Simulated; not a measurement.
# Au2As2O7Cd2Ge2Ca, a composed functional: a self-consistent calculation at fixed positions

Program: an electronic-structure code (development build), plane waves with its own PAW datasets. The cell is a stack of two films. It was generated, and needn't be a real material.

## Input

Lengths are in Å, energies in eV and positions fractional. Keys for the starting density, mixing and convergence are left out.

```yaml
crystal:
  lattice:
    - [5.951755, -0.019588, 0.057692]
    - [2.517495, -6.038, 0.043538]
    - [0.074909, -0.025584, 7.932003]
  atoms:
    - { symbol: Au, position: [0.911452, 0.505835, 0.358887] }
    - { symbol: Au, position: [0.274424, 0.744831, 0.164319] }
    - { symbol: As, position: [0.810916, 0.052665, 0.422078] }
    - { symbol: As, position: [0.366214, 0.216367, 0.117153] }
    - { symbol: O, position: [0.628102, 0.122344, 0.249789] }
    - { symbol: O, position: [0.003342, 0.784714, 0.363254] }
    - { symbol: O, position: [0.194398, 0.444761, 0.187746] }
    - { symbol: O, position: [0.02391, 0.231499, 0.436147] }
    - { symbol: O, position: [0.548975, 0.649619, 0.430544] }
    - { symbol: O, position: [0.185246, 0.02612, 0.071563] }
    - { symbol: O, position: [0.654451, 0.591795, 0.090604] }
    - { symbol: Cd, position: [0.925778, 0.577918, 0.696962] }
    - { symbol: Cd, position: [0.913961, 0.066568, 0.693061] }
    - { symbol: Ge, position: [0.638319, 0.955172, 0.887918] }
    - { symbol: Ge, position: [0.196264, 0.198763, 0.886473] }
    - { symbol: Ca, position: [0.443375, 0.57885, 0.878671] }
kpoints:
  mp_grid: { grid: [4, 3, 3], shift: [0.5, 0.0, 0.0] }
magnetization:
  spin_polarized: false
scf:
  occupations: { method: fermi_dirac }
  lower_state_search: "off"
hamiltonian:
  pseudopotentials: { kind: paw }
  xc: { exchange: rpbe, correlation: pbe }
total_charge: -2
basis:
  ecutwfc: 420
```

## Result

- Free energy: -66943.5476 eV per cell, -4183.9717 eV per atom (its zero depends on the PAW datasets)
- Energy extrapolated to zero smearing: -66943.4600 eV per cell
- Valence electrons: 190
- k-points at the start of the run: 18
- Spin: not polarised

Electrons near each atom are the smooth valence density's integral over a sphere (radii in Å: Au 1.40, As 1.40, O 0.95, Cd 1.40, Ge 1.40, Ca 1.40). The spheres may overlap, only waves up to 11 Å⁻¹ are summed, and the values aren't ionic charges.

| Atom | Electrons |
|---|---|
| Au 1 | 18.59 |
| Au 2 | 18.33 |
| As 3 | 15.46 |
| As 4 | 16.27 |
| O 5 | 5.88 |
| O 6 | 5.79 |
| O 7 | 6.02 |
| O 8 | 5.81 |
| O 9 | 5.48 |
| O 10 | 5.85 |
| O 11 | 5.56 |
| Cd 12 | 18.79 |
| Cd 13 | 19.11 |
| Ge 14 | 13.03 |
| Ge 15 | 13.71 |
| Ca 16 | 8.76 |

Long-wave Fourier components of the smooth valence density, as its integral over the cell times exp(-iG·r), in electrons:

| h k l | d, Å | Re | Im |
|---|---|---|---|
| 0 0 1 | 7.931 | 7.61 | -11.9 |
| 0 1 0 | 6.030 | 5.46 | -2.30 |
| 1 0 0 | 5.485 | 29.2 | 5.98 |
| 1 1 0 | 5.178 | -11.9 | 0.10 |
| 0 1 1 | 4.815 | 12.7 | 9.08 |
| 0 1 -1 | 4.785 | 2.78 | -15.0 |
| 1 0 1 | 4.544 | -59.8 | -26.8 |
| 1 0 -1 | 4.480 | -21.0 | -55.3 |
| 1 1 1 | 4.376 | -7.08 | -9.37 |
| 1 1 -1 | 4.297 | -13.9 | 2.88 |
| 0 0 2 | 3.965 | -19.3 | 8.54 |
| 1 -1 0 | 3.446 | 1.95 | 13.6 |
| 0 1 2 | 3.323 | 13.7 | -3.95 |
| 0 1 -2 | 3.304 | 5.45 | -10.2 |

This state isn't known to be the ground state.
